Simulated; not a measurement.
# Ti2Cd, HSE06: a self-consistent calculation at fixed positions

Program: an electronic-structure code (development build), plane waves with its own PAW datasets. The cell is strained, with displaced atoms. It was generated, and needn't be a real material.

## Input

Lengths are in Å, energies in eV and positions fractional. Keys for the starting density, mixing and convergence are left out.

```yaml
crystal:
  lattice:
    - [0.004019, 2.930612, 0.013766]
    - [2.946783, 0.004019, -0.000869]
    - [1.477437, 1.435075, -6.904713]
  atoms:
    - { symbol: Ti, position: [0.342606, 0.28436, 0.366682], spin: 1.0 }
    - { symbol: Ti, position: [0.71293, 0.694392, 0.624109], spin: 1.0 }
    - { symbol: Cd, position: [0.031642, 0.992248, 0.003462], spin: 0.0 }
kpoints:
  mp_grid: { grid: [4, 4, 2], shift: [0, 0, 0] }
magnetization:
  spin_polarized: true
scf:
  occupations: { method: gaussian, width: 0.0121 }
hamiltonian:
  pseudopotentials: { kind: paw }
  xc: hse06
basis:
  ecutwfc: 420
```

## Result

The hybrid ran on the mesh above. Its free energy and density were then corrected to a 6×6×3 mesh, by adding the change that a PBE run showed between the two meshes.

- Free energy: -13256.1687 eV per cell, -4418.7229 eV per atom (its zero depends on the PAW datasets)
- Valence electrons: 44
- k-points at the start of the run: 20
- Spin: collinear, with every site's spin moment under 0.01 μB

Electrons near each atom are the smooth valence density's integral over a sphere (radii in Å: Ti 1.40, Cd 1.40). The spheres may overlap, only waves up to 11 Å⁻¹ are summed, and the values aren't ionic charges.

| Atom | Electrons |
|---|---|
| Ti 1 | 10.83 |
| Ti 2 | 10.82 |
| Cd 3 | 18.78 |

Long-wave Fourier components of the smooth valence density, as its integral over the cell times exp(-iG·r), in electrons:

| h k l | d, Å | Re | Im |
|---|---|---|---|
| 0 0 1 | 6.911 | 3.50 | -0.83 |
| 0 0 2 | 3.455 | 14.2 | -0.67 |
| 0 1 1 | 2.882 | 6.18 | -0.31 |
| 0 1 0 | 2.882 | 9.28 | 0.38 |
| 1 0 0 | 2.872 | 7.45 | -1.64 |
| 1 0 1 | 2.861 | 7.43 | -2.07 |
| 1 0 -1 | 2.483 | 22.5 | -4.32 |
| 0 1 2 | 2.483 | 23.2 | 1.52 |
| 0 1 -1 | 2.482 | 22.2 | 1.22 |
| 1 0 2 | 2.462 | 22.3 | -4.06 |
| 0 0 3 | 2.304 | 19.0 | 0.02 |
| 1 1 1 | 2.081 | 19.5 | -2.44 |
| 1 -1 0 | 2.075 | 19.0 | -4.75 |
| 1 0 -2 | 2.020 | 0.76 | 0.56 |

This state isn't known to be the ground state.
